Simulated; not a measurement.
# PdBr, HSE06: a self-consistent calculation at fixed positions

Program: an electronic-structure code (development build), plane waves with its own PAW datasets. The cell is a known structure type with other elements put in, at an estimated volume. It was generated, and needn't be a real material.

## Input

Lengths are in Å, energies in eV and positions fractional. Keys for the starting density, mixing and convergence are left out.

```yaml
crystal:
  lattice:
    - [0.0, 2.773088, 2.773088]
    - [2.773088, 0.0, 2.773088]
    - [2.773088, 2.773088, 0.0]
  atoms:
    - { symbol: Pd, position: [0.0, 0.0, 0.0], spin: 1.0 }
    - { symbol: Br, position: [0.5, 0.5, 0.5], spin: 0.0 }
kpoints:
  mp_grid: { grid: [6, 6, 6], shift: [0, 0, 0] }
magnetization:
  spin_polarized: true
scf:
  occupations: { method: gaussian, width: 0.0319 }
hamiltonian:
  pseudopotentials: { kind: paw }
  xc: hse06
basis:
  ecutwfc: 420
```

## Result

- Free energy: -9760.3033 eV per cell, -4880.1517 eV per atom (its zero depends on the PAW datasets)
- Energy extrapolated to zero smearing: -9760.3032 eV per cell
- Valence electrons: 25
- k-points at the start of the run: 16
- Spin: collinear
- Total spin moment of the cell: about 1.0 μB

Electrons near each atom are the smooth valence density's integral over a sphere (radii in Å: Pd 1.40, Br 1.40). The spheres may overlap, only waves up to 11 Å⁻¹ are summed, and the values aren't ionic charges. The spin moments are the program's own, from other spheres that don't overlap.

| Atom | Electrons | Spin moment, μB |
|---|---|---|
| Pd 1 | 17.04 | 0.71 |
| Br 2 | 6.12 | 0.22 |

Long-wave Fourier components of the smooth valence density, as its integral over the cell times exp(-iG·r), in electrons:

| h k l | d, Å | Re | Im |
|---|---|---|---|
| 0 0 1 | 3.202 | 9.10 | 0.00 |
| 0 1 0 | 3.202 | 9.10 | 0.00 |
| 1 0 0 | 3.202 | 9.10 | 0.00 |
| 1 1 1 | 3.202 | 9.10 | 0.00 |
| 0 1 1 | 2.773 | 13.3 | 0.00 |
| 1 0 1 | 2.773 | 13.3 | 0.00 |
| 1 1 0 | 2.773 | 13.4 | 0.00 |
| 0 1 -1 | 1.961 | 7.96 | 0.00 |
| 1 0 -1 | 1.961 | 7.96 | 0.00 |
| 1 1 2 | 1.961 | 7.91 | 0.00 |
| 1 2 1 | 1.961 | 7.96 | 0.00 |
| 1 -1 0 | 1.961 | 7.91 | 0.00 |
| 2 1 1 | 1.961 | 7.96 | 0.00 |
| 0 1 2 | 1.672 | 5.35 | 0.00 |

This state isn't known to be the ground state.
